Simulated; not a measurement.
# LuFe2O4, PBE +U with spin-orbit coupling: a self-consistent calculation at fixed positions

Program: an electronic-structure code (development build), plane waves with its own PAW datasets. The cell is strained, with displaced atoms. It was generated, and needn't be a real material.

## Input

Lengths are in Å, energies in eV and positions fractional. Keys for the starting density, mixing and convergence are left out.

```yaml
crystal:
  lattice:
    - [3.388073, 0.045693, 0.01578]
    - [-1.654466, 2.87077, -0.020095]
    - [0.012266, -1.963592, 8.2199]
  atoms:
    - { symbol: Lu, position: [0.018813, 0.006464, 0.99734] }
    - { symbol: Fe, position: [0.229055, 0.432722, 0.655157], spin: 4, spin_axis: [0.00145, -0.23235, 0.97263] }
    - { symbol: Fe, position: [0.79539, 0.598724, 0.359118], spin: 4, spin_axis: [0.00145, -0.23235, 0.97263] }
    - { symbol: O, position: [0.146523, 0.248321, 0.382054] }
    - { symbol: O, position: [0.875527, 0.731024, 0.611755] }
    - { symbol: O, position: [0.295727, 0.594651, 0.879009] }
    - { symbol: O, position: [0.700598, 0.418767, 0.128548] }
kpoints:
  mp_grid: { grid: [6, 6, 3], shift: [0.5, 0.0, 0.5] }
magnetization:
  noncollinear: true
  spin_orbit: true
scf:
  occupations: { method: fermi_dirac, width: 0.0129 }
hamiltonian:
  pseudopotentials: { kind: paw_fr }
  xc: pbe
  hubbard:
    projectors: all-electron-ortho-atomic
    sites: [{ species: Fe, l: d, u_eff: 6.75 }]
basis:
  ecutwfc: 420
```

## Result

- Free energy: -25979.1448 eV per cell, -3711.3064 eV per atom (its zero depends on the PAW datasets)
- Energy extrapolated to zero smearing: -25979.1448 eV per cell
- Valence electrons: 81
- k-points at the start of the run: 108
- Spin: spinor wavefunctions
- Total spin moment of the cell: about (0.4, -0.2, -0.9) μB

Electrons near each atom are the smooth valence density's integral over a sphere (radii in Å: Lu 1.40, Fe 1.40, O 0.95). The spheres may overlap, only waves up to 11 Å⁻¹ are summed, and the values aren't ionic charges. The spin moments are the program's own, under a smooth weight round each atom that overlaps its neighbours', so an atom can show some of a neighbour's spin and they needn't add up to the total.

| Atom | Electrons | Spin moment (x, y, z), μB |
|---|---|---|
| Lu 1 | 23.28 | 0.00, 0.00, 0.00 |
| Fe 2 | 16.12 | -1.78, 0.91, 2.80 |
| Fe 3 | 15.97 | 2.02, -1.03, -3.41 |
| O 4 | 5.80 | 0.38, -0.20, -0.65 |
| O 5 | 5.79 | -0.17, 0.09, 0.26 |
| O 6 | 5.87 | -0.13, 0.07, 0.21 |
| O 7 | 5.81 | 0.16, -0.08, -0.27 |

Eigenvalues of the Hubbard occupation matrices (spin and orbital together):

- Fe 2 3d: 0.04 0.07 0.07 0.12 0.98 0.99 0.99 0.99 0.99 1.00
- Fe 3 3d: 0.08 0.10 0.12 0.13 0.34 0.99 0.99 1.00 1.00 1.00

Long-wave Fourier components of the smooth valence density, as its integral over the cell times exp(-iG·r), in electrons:

| h k l | d, Å | Re | Im |
|---|---|---|---|
| 0 0 1 | 8.211 | 4.96 | 0.94 |
| 0 0 2 | 4.106 | 14.0 | 1.09 |
| 1 0 0 | 2.938 | 24.8 | -2.99 |
| 0 1 -1 | 2.876 | 23.6 | -0.59 |
| 1 0 -1 | 2.874 | -11.1 | -1.83 |
| 1 -1 0 | 2.865 | 27.5 | -1.84 |
| 1 -1 1 | 2.820 | -12.3 | -0.77 |
| 0 1 0 | 2.811 | -10.1 | 1.37 |
| 0 0 3 | 2.737 | 34.8 | -1.00 |
| 1 0 1 | 2.671 | 25.3 | -2.85 |
| 0 1 -2 | 2.627 | 26.9 | -1.56 |
| 1 -1 -1 | 2.603 | 23.8 | 0.71 |
| 1 0 -2 | 2.532 | 20.1 | -1.91 |
| 1 -1 2 | 2.506 | 19.4 | -1.46 |

This state isn't known to be the ground state.
